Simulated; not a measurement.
# HfNi5, PBE: a self-consistent calculation at fixed positions

Program: an electronic-structure code (development build), plane waves with its own PAW datasets. The cell is a known structure type with other elements put in, at an estimated volume. It was generated, and needn't be a real material.

## Input

Lengths are in Å, energies in eV and positions fractional. Keys for the starting density, mixing and convergence are left out.

```yaml
crystal:
  lattice:
    - [0.0, 3.349033, 3.349033]
    - [3.349033, 0.0, 3.349033]
    - [3.349033, 3.349033, 0.0]
  atoms:
    - { symbol: Hf, position: [0.0, 0.0, 0.0] }
    - { symbol: Ni, position: [0.625, 0.625, 0.625] }
    - { symbol: Ni, position: [0.125, 0.625, 0.625] }
    - { symbol: Ni, position: [0.625, 0.625, 0.125] }
    - { symbol: Ni, position: [0.625, 0.125, 0.625] }
    - { symbol: Ni, position: [0.25, 0.25, 0.25] }
kpoints:
  mp_grid: { grid: [5, 5, 5], shift: [0.0, 0.0, 0.0] }
magnetization:
  spin_polarized: false
scf:
  occupations: { method: fermi_dirac }
  lower_state_search: "off"
hamiltonian:
  pseudopotentials: { kind: paw }
  xc: pbe
basis:
  ecutwfc: 420
```

## Result

- Free energy: -44922.0863 eV per cell, -7487.0144 eV per atom (its zero depends on the PAW datasets)
- Energy extrapolated to zero smearing: -44921.9543 eV per cell
- Valence electrons: 116
- k-points at the start of the run: 10
- Spin: not polarised

Electrons near each atom are the smooth valence density's integral over a sphere (radii in Å: Hf 1.40, Ni 1.38). The spheres may overlap, only waves up to 11 Å⁻¹ are summed, and the values aren't ionic charges.

| Atom | Electrons |
|---|---|
| Hf 1 | 23.97 |
| Ni 2 | 17.94 |
| Ni 3 | 17.94 |
| Ni 4 | 17.94 |
| Ni 5 | 17.94 |
| Ni 6 | 17.48 |

Long-wave Fourier components of the smooth valence density, as its integral over the cell times exp(-iG·r), in electrons:

| h k l | d, Å | Re | Im |
|---|---|---|---|
| 0 0 1 | 3.867 | -1.31 | 6.23 |
| 0 1 0 | 3.867 | -1.31 | 6.23 |
| 1 0 0 | 3.867 | -1.31 | 6.23 |
| 1 1 1 | 3.867 | -1.31 | -6.23 |
| 0 1 1 | 3.349 | 4.24 | 0.00 |
| 1 0 1 | 3.349 | 4.24 | 0.00 |
| 1 1 0 | 3.349 | 4.24 | 0.00 |
| 1 2 1 | 2.368 | 26.3 | 0.00 |
| 2 1 1 | 2.368 | 26.3 | 0.00 |
| 0 1 -1 | 2.368 | 26.3 | 0.00 |
| 1 0 -1 | 2.368 | 26.3 | 0.00 |
| 1 1 2 | 2.368 | 26.3 | 0.00 |
| 1 -1 0 | 2.368 | 26.3 | 0.00 |
| 0 1 2 | 2.019 | 27.1 | 25.4 |

This state isn't known to be the ground state.
